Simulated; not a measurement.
# GeAg2S4BaLa3Br3Ga, a composed functional: a self-consistent calculation at fixed positions

Program: an electronic-structure code (development build), plane waves with its own PAW datasets. The cell is a stack of two films. It was generated, and needn't be a real material.

## Input

Lengths are in Å, energies in eV and positions fractional. Keys for the starting density, mixing and convergence are left out.

```yaml
crystal:
  lattice:
    - [6.052818, -0.028656, 0.017676]
    - [-0.594062, 5.950896, -0.000455]
    - [0.033291, 0.002273, 11.290142]
  atoms:
    - { symbol: Ge, position: [0.301344, 0.051665, 0.075749] }
    - { symbol: Ag, position: [0.297405, 0.521108, 0.296722] }
    - { symbol: Ag, position: [0.806892, 0.046123, 0.287662] }
    - { symbol: S, position: [0.132538, 0.881092, 0.240235] }
    - { symbol: S, position: [0.293581, 0.361998, 0.09979] }
    - { symbol: S, position: [0.672854, 0.408624, 0.349339] }
    - { symbol: S, position: [0.649915, 0.013074, 0.095608] }
    - { symbol: Ba, position: [0.855123, 0.576967, 0.106984] }
    - { symbol: La, position: [0.251679, 0.879229, 0.58913] }
    - { symbol: La, position: [0.66304, 0.34809, 0.608321] }
    - { symbol: La, position: [0.723454, 0.836655, 0.863122] }
    - { symbol: Br, position: [0.18518, 0.876006, 0.849282] }
    - { symbol: Br, position: [0.171505, 0.340065, 0.594689] }
    - { symbol: Br, position: [0.733266, 0.374715, 0.846656] }
    - { symbol: Ga, position: [0.731572, 0.878932, 0.588603] }
kpoints:
  mp_grid: { grid: [3, 3, 2], shift: [0.0, 0.5, 0.5] }
magnetization:
  spin_polarized: false
scf:
  occupations: { method: fermi_dirac }
  lower_state_search: "off"
hamiltonian:
  pseudopotentials: { kind: paw }
  xc: { exchange: r2scan, correlation: pbe }
basis:
  ecutwfc: 500
```

## Result

- Free energy: -60068.7846 eV per cell, -4004.5856 eV per atom (its zero depends on the PAW datasets)
- Energy extrapolated to zero smearing: -60068.6929 eV per cell
- Valence electrons: 153
- k-points at the start of the run: 9
- Spin: not polarised

Electrons near each atom are the smooth valence density's integral over a sphere (radii in Å: Ge 1.40, Ag 1.40, S 1.32, Ba 1.40, La 1.40, Br 1.40, Ga 1.40). The spheres may overlap, only waves up to 11 Å⁻¹ are summed, and the values aren't ionic charges.

| Atom | Electrons |
|---|---|
| Ge 1 | 13.79 |
| Ag 2 | 18.05 |
| Ag 3 | 18.16 |
| S 4 | 5.52 |
| S 5 | 5.87 |
| S 6 | 5.36 |
| S 7 | 5.62 |
| Ba 8 | 7.45 |
| La 9 | 8.21 |
| La 10 | 8.26 |
| La 11 | 8.27 |
| Br 12 | 6.23 |
| Br 13 | 6.23 |
| Br 14 | 6.31 |
| Ga 15 | 12.09 |

Long-wave Fourier components of the smooth valence density, as its integral over the cell times exp(-iG·r), in electrons:

| h k l | d, Å | Re | Im |
|---|---|---|---|
| 0 0 1 | 11.290 | -2.61 | -23.9 |
| 1 0 0 | 6.020 | -4.57 | 7.84 |
| 0 1 0 | 5.948 | 17.0 | 2.56 |
| 0 0 2 | 5.645 | -15.9 | -17.4 |
| 1 0 1 | 5.325 | -11.7 | -10.4 |
| 1 0 -1 | 5.299 | 12.5 | -5.63 |
| 0 1 1 | 5.263 | -1.89 | 3.13 |
| 0 1 -1 | 5.261 | 16.1 | -4.18 |
| 1 -1 0 | 4.470 | 5.35 | 8.51 |
| 1 -1 1 | 4.162 | 16.4 | -22.5 |
| 1 -1 -1 | 4.150 | -20.2 | -17.7 |
| 1 0 2 | 4.130 | -14.2 | -0.12 |
| 1 0 -2 | 4.106 | 1.62 | -6.81 |
| 0 1 2 | 4.096 | 3.46 | -13.2 |

This state isn't known to be the ground state.
